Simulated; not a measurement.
# Cr4S8Zn2, a composed functional: a self-consistent calculation at fixed positions

Program: an electronic-structure code (development build), plane waves with its own PAW datasets. The cell is a known structure type with other elements put in, at an estimated volume. It was generated, and needn't be a real material.

## Input

Lengths are in Å, energies in eV and positions fractional. Keys for the starting density, mixing and convergence are left out.

```yaml
crystal:
  lattice:
    - [0.0, 4.924077, 4.924077]
    - [4.924077, 0.0, 4.924077]
    - [4.924077, 4.924077, 0.0]
  atoms:
    - { symbol: Cr, position: [0.625, 0.625, 0.625] }
    - { symbol: Cr, position: [0.125, 0.625, 0.625] }
    - { symbol: Cr, position: [0.625, 0.625, 0.125] }
    - { symbol: Cr, position: [0.625, 0.125, 0.625] }
    - { symbol: S, position: [0.3893, 0.3893, 0.3893] }
    - { symbol: S, position: [0.4179, 0.8607, 0.8607] }
    - { symbol: S, position: [0.3893, 0.3893, 0.8321] }
    - { symbol: S, position: [0.8607, 0.4179, 0.8607] }
    - { symbol: S, position: [0.8321, 0.3893, 0.3893] }
    - { symbol: S, position: [0.8607, 0.8607, 0.8607] }
    - { symbol: S, position: [0.3893, 0.8321, 0.3893] }
    - { symbol: S, position: [0.8607, 0.8607, 0.4179] }
    - { symbol: Zn, position: [0.0, 0.0, 0.0] }
    - { symbol: Zn, position: [0.25, 0.25, 0.25] }
kpoints:
  mp_grid: { grid: [3, 3, 3], shift: [0.0, 0.0, 0.0] }
magnetization:
  spin_polarized: false
scf:
  occupations: { method: fermi_dirac }
  lower_state_search: "off"
hamiltonian:
  pseudopotentials: { kind: paw }
  xc: { exchange: { b88: 0.11, pbe: 0.89 }, correlation: pbe }
basis:
  ecutwfc: 420
```

## Result

- Free energy: -27379.5430 eV per cell, -1955.6816 eV per atom (its zero depends on the PAW datasets)
- Energy extrapolated to zero smearing: -27379.1294 eV per cell
- Valence electrons: 128
- k-points at the start of the run: 4
- Spin: not polarised

Electrons near each atom are the smooth valence density's integral over a sphere (radii in Å: Cr 1.40, S 1.32, Zn 1.40). The spheres may overlap, only waves up to 11 Å⁻¹ are summed, and the values aren't ionic charges.

| Atom | Electrons |
|---|---|
| Cr 1 | 13.75 |
| Cr 2 | 13.75 |
| Cr 3 | 13.75 |
| Cr 4 | 13.75 |
| S 5 | 5.51 |
| S 6 | 5.51 |
| S 7 | 5.51 |
| S 8 | 5.51 |
| S 9 | 5.51 |
| S 10 | 5.51 |
| S 11 | 5.51 |
| S 12 | 5.51 |
| Zn 13 | 11.36 |
| Zn 14 | 11.36 |

Long-wave Fourier components of the smooth valence density, as its integral over the cell times exp(-iG·r), in electrons:

| h k l | d, Å | Re | Im |
|---|---|---|---|
| 0 0 1 | 5.686 | -10.4 | 10.4 |
| 0 1 0 | 5.686 | -10.4 | 10.4 |
| 1 0 0 | 5.686 | -10.4 | 10.4 |
| 1 1 1 | 5.686 | -10.4 | -10.4 |
| 0 1 -1 | 3.482 | 18.8 | 0.00 |
| 1 0 -1 | 3.482 | 18.8 | 0.00 |
| 1 1 2 | 3.482 | 18.8 | 0.00 |
| 1 2 1 | 3.482 | 18.8 | 0.00 |
| 1 -1 0 | 3.482 | 18.8 | 0.00 |
| 2 1 1 | 3.482 | 18.8 | 0.00 |
| 0 1 2 | 2.969 | 20.8 | 20.8 |
| 0 2 1 | 2.969 | 20.8 | 20.8 |
| 1 0 2 | 2.969 | 20.8 | 20.8 |
| 1 1 -1 | 2.969 | 20.8 | -20.8 |

This state isn't known to be the ground state.
